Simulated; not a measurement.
# Na5SCoO2, r2SCAN +U: a self-consistent calculation at fixed positions

Program: an electronic-structure code (development build), plane waves with its own PAW datasets. The cell is a crystal's, with a point defect. It was generated, and needn't be a real material.

## Input

Lengths are in Å, energies in eV and positions fractional. Keys for the starting density, mixing and convergence are left out.

```yaml
crystal:
  lattice:
    - [4.639068, 0.002563, 0.000765]
    - [0.002563, 4.639051, 0.000276]
    - [0.00134, 0.000483, 8.124597]
  atoms:
    - { symbol: Na, position: [0.001429, 0.002719, 0.509055] }
    - { symbol: Na, position: [0.502289, 0.489931, 0.507236] }
    - { symbol: Na, position: [0.994176, 0.495105, 0.25481] }
    - { symbol: Na, position: [0.504136, 0.000188, 0.250022] }
    - { symbol: S, position: [0.991966, 0.498373, 0.734599] }
    - { symbol: Na, position: [0.495704, 0.992053, 0.741074] }
    - { symbol: Co, position: [0.992354, 0.985842, 0.000761], spin: 3.0 }
    - { symbol: O, position: [0.997727, 0.00866, 0.217374] }
    - { symbol: O, position: [0.994644, 0.997096, 0.779608] }
kpoints:
  mp_grid: { grid: [4, 4, 3], shift: [0.0, 0.0, 0.5] }
magnetization:
  spin_polarized: true
scf:
  occupations: { method: fermi_dirac }
hamiltonian:
  pseudopotentials: { kind: paw }
  xc: r2scan
  hubbard:
    projectors: all-electron-ortho-atomic
    sites: [{ species: Co, l: d, u_eff: 2.5 }]
    double_counting: amf
total_charge: 2
basis:
  ecutwfc: 500
```

## Result

- Free energy: -14627.5669 eV per cell, -1625.2852 eV per atom (its zero depends on the PAW datasets)
- Energy extrapolated to zero smearing: -14627.5473 eV per cell
- Valence electrons: 78
- k-points at the start of the run: 26
- Spin: collinear
- Total spin moment of the cell: about 2.6 μB

Electrons near each atom are the smooth valence density's integral over a sphere (radii in Å: Na 1.40, S 1.32, Co 1.39, O 0.95). The spheres may overlap, only waves up to 11 Å⁻¹ are summed, and the values aren't ionic charges. The spin moments are the program's own, from other spheres that don't overlap.

| Atom | Electrons | Spin moment, μB |
|---|---|---|
| Na 1 | 8.37 | 0.00 |
| Na 2 | 8.23 | -0.04 |
| Na 3 | 8.28 | 0.00 |
| Na 4 | 8.29 | -0.01 |
| S 5 | 4.94 | 0.00 |
| Na 6 | 8.25 | 0.00 |
| Co 7 | 16.80 | 2.29 |
| O 8 | 5.67 | 0.09 |
| O 9 | 5.58 | 0.08 |

Eigenvalues of the Hubbard occupation matrices (spin up; spin down):

- Co 7 3d: 0.86 0.99 1.00 1.00 1.00; 0.04 0.14 0.20 0.88 1.00

Long-wave Fourier components of the smooth valence density, as its integral over the cell times exp(-iG·r), in electrons:

| h k l | d, Å | Re | Im |
|---|---|---|---|
| 0 0 1 | 8.125 | 0.35 | -2.10 |
| 1 0 0 | 4.639 | 22.2 | 1.49 |
| 0 1 0 | 4.639 | 28.7 | 0.56 |
| 0 0 2 | 4.062 | -6.99 | -3.08 |
| 1 0 1 | 4.029 | 15.9 | -3.13 |
| 0 1 1 | 4.029 | 15.2 | 5.01 |
| 0 1 -1 | 4.028 | 17.0 | -1.49 |
| 1 0 -1 | 4.028 | 15.2 | 4.44 |
| 1 1 0 | 3.282 | 12.5 | 0.98 |
| 1 -1 0 | 3.279 | 12.6 | -0.42 |
| 1 0 2 | 3.057 | 8.16 | 0.18 |
| 0 1 2 | 3.056 | -0.40 | -0.39 |
| 0 1 -2 | 3.056 | -0.18 | 1.67 |
| 1 0 -2 | 3.056 | 8.21 | -0.04 |

This state isn't known to be the ground state.
